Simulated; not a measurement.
# Fe2B2Tm, PBE: a self-consistent calculation at fixed positions

Program: an electronic-structure code (development build), plane waves with its own PAW datasets. The cell is strained, with displaced atoms. It was generated, and needn't be a real material.

## Input

Lengths are in Å, energies in eV and positions fractional. Keys for the starting density, mixing and convergence are left out.

```yaml
crystal:
  lattice:
    - [-0.002932, 3.479684, -0.01082]
    - [3.562066, -0.002932, -0.002959]
    - [1.783507, 1.752787, -4.674612]
  atoms:
    - { symbol: Fe, position: [0.684953, 0.240694, 0.555664] }
    - { symbol: Fe, position: [0.224761, 0.779437, 0.491507] }
    - { symbol: B, position: [0.319545, 0.294153, 0.285145] }
    - { symbol: B, position: [0.591093, 0.574366, 0.778472] }
    - { symbol: Tm, position: [0.993997, 0.041522, 0.000257] }
kpoints:
  mp_grid: { grid: [6, 5, 4], shift: [0.5, 0.0, 0.5] }
magnetization:
  spin_polarized: false
scf:
  occupations: { method: fermi_dirac }
  lower_state_search: "off"
hamiltonian:
  pseudopotentials: { kind: paw }
  xc: pbe
basis:
  ecutwfc: 420
```

## Result

- Free energy: -22184.4803 eV per cell, -4436.8961 eV per atom (its zero depends on the PAW datasets)
- Energy extrapolated to zero smearing: -22184.2446 eV per cell
- Valence electrons: 61
- k-points at the start of the run: 60
- Spin: not polarised

Electrons near each atom are the smooth valence density's integral over a sphere (radii in Å: Fe 1.40, B 1.15, Tm 1.40). The spheres may overlap, only waves up to 11 Å⁻¹ are summed, and the values aren't ionic charges.

| Atom | Electrons |
|---|---|
| Fe 1 | 16.45 |
| Fe 2 | 16.50 |
| B 3 | 3.17 |
| B 4 | 2.99 |
| Tm 5 | 21.14 |

Long-wave Fourier components of the smooth valence density, as its integral over the cell times exp(-iG·r), in electrons:

| h k l | d, Å | Re | Im |
|---|---|---|---|
| 0 0 1 | 4.668 | -7.64 | 3.99 |
| 0 1 1 | 3.330 | 15.6 | -5.33 |
| 0 1 0 | 3.326 | 17.2 | -5.38 |
| 1 0 1 | 3.267 | 12.3 | 0.15 |
| 1 0 0 | 3.254 | 11.6 | -0.81 |
| 1 -1 0 | 2.491 | -3.78 | -3.15 |
| 1 1 1 | 2.487 | -4.93 | -3.55 |
| 0 1 2 | 2.345 | 8.99 | -1.51 |
| 0 1 -1 | 2.341 | 7.80 | -3.08 |
| 0 0 2 | 2.334 | 28.5 | -4.52 |
| 1 0 2 | 2.327 | 19.7 | 0.24 |
| 1 0 -1 | 2.312 | 19.8 | 3.69 |
| 1 -1 1 | 2.201 | 29.5 | 7.30 |
| 1 1 2 | 2.200 | 30.4 | -4.21 |

This state isn't known to be the ground state.
